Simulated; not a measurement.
# Pd3Pr, r2SCAN +U: a self-consistent calculation at fixed positions

Program: an electronic-structure code (development build), plane waves with its own PAW datasets. The cell matches entry 1540759 of the Crystallography Open Database, at 0.990 times its volume per atom.

## Input

Lengths are in Å, energies in eV and positions fractional. Keys for the starting density, mixing and convergence are left out.

```yaml
crystal:
  lattice:
    - [4.13237025, 0.0, 0.0]
    - [0.0, 4.13237025, 0.0]
    - [0.0, 0.0, 4.13237025]
  atoms:
    - { symbol: Pd, position: [0.0, 0.5, 0.5], spin: 1.0 }
    - { symbol: Pd, position: [0.5, 0.0, 0.5], spin: 1.0 }
    - { symbol: Pd, position: [0.5, 0.5, 0.0], spin: 1.0 }
    - { symbol: Pr, position: [0.0, 0.0, 0.0], spin: 2.0 }
kpoints:
  mp_grid: { grid: [4, 4, 4], shift: [0.5, 0.5, 0.5] }
magnetization:
  spin_polarized: true
scf:
  occupations: { method: cold, width: 0.08 }
hamiltonian:
  pseudopotentials: { kind: paw }
  xc: r2scan
  hubbard:
    projectors: all-electron-ortho-atomic
    sites:
      - { species: Pd, l: d, u: 3.97, j: 0.75 }
      - { species: Pr, l: f, u: 3.44, j: 0.41 }
basis:
  ecutwfc: 500
```

## Result

- Free energy: -27906.4908 eV per cell, -6976.6227 eV per atom (its zero depends on the PAW datasets)
- Energy extrapolated to zero smearing: -27906.4901 eV per cell
- Valence electrons: 67
- k-points at the start of the run: 32 (the crystal's symmetry wasn't imposed)
- Spin: collinear
- Total spin moment of the cell: about 2.5 μB

Electrons near each atom are the smooth valence density's integral over a sphere (radii in Å: Pd 1.40, Pr 1.40). The spheres may overlap, only waves up to 11 Å⁻¹ are summed, and the values aren't ionic charges. The spin moments are the program's own, from other spheres that don't overlap.

| Atom | Electrons | Spin moment, μB |
|---|---|---|
| Pd 1 | 17.44 | 0.03 |
| Pd 2 | 17.44 | 0.04 |
| Pd 3 | 17.44 | 0.03 |
| Pr 4 | 10.51 | 2.08 |

Long-wave Fourier components of the smooth valence density, as its integral over the cell times exp(-iG·r), in electrons:

| h k l | d, Å | Re | Im |
|---|---|---|---|
| 0 0 1 | 4.132 | -6.33 | 0.00 |
| 0 1 0 | 4.132 | -6.32 | 0.00 |
| 1 0 0 | 4.132 | -6.33 | 0.00 |
| 0 1 1 | 2.922 | -6.09 | 0.00 |
| 0 1 -1 | 2.922 | -6.09 | 0.00 |
| 1 0 1 | 2.922 | -6.10 | 0.00 |
| 1 0 -1 | 2.922 | -6.10 | 0.00 |
| 1 1 0 | 2.922 | -6.09 | 0.00 |
| 1 -1 0 | 2.922 | -6.09 | 0.00 |
| 1 1 1 | 2.386 | 32.0 | 0.00 |
| 1 1 -1 | 2.386 | 31.9 | 0.00 |
| 1 -1 1 | 2.386 | 32.0 | 0.00 |
| 1 -1 -1 | 2.386 | 31.9 | 0.00 |
| 0 0 2 | 2.066 | 26.0 | 0.00 |

This state isn't known to be the ground state. An open f shell has many self-consistent states, and a run often ends in a higher one.
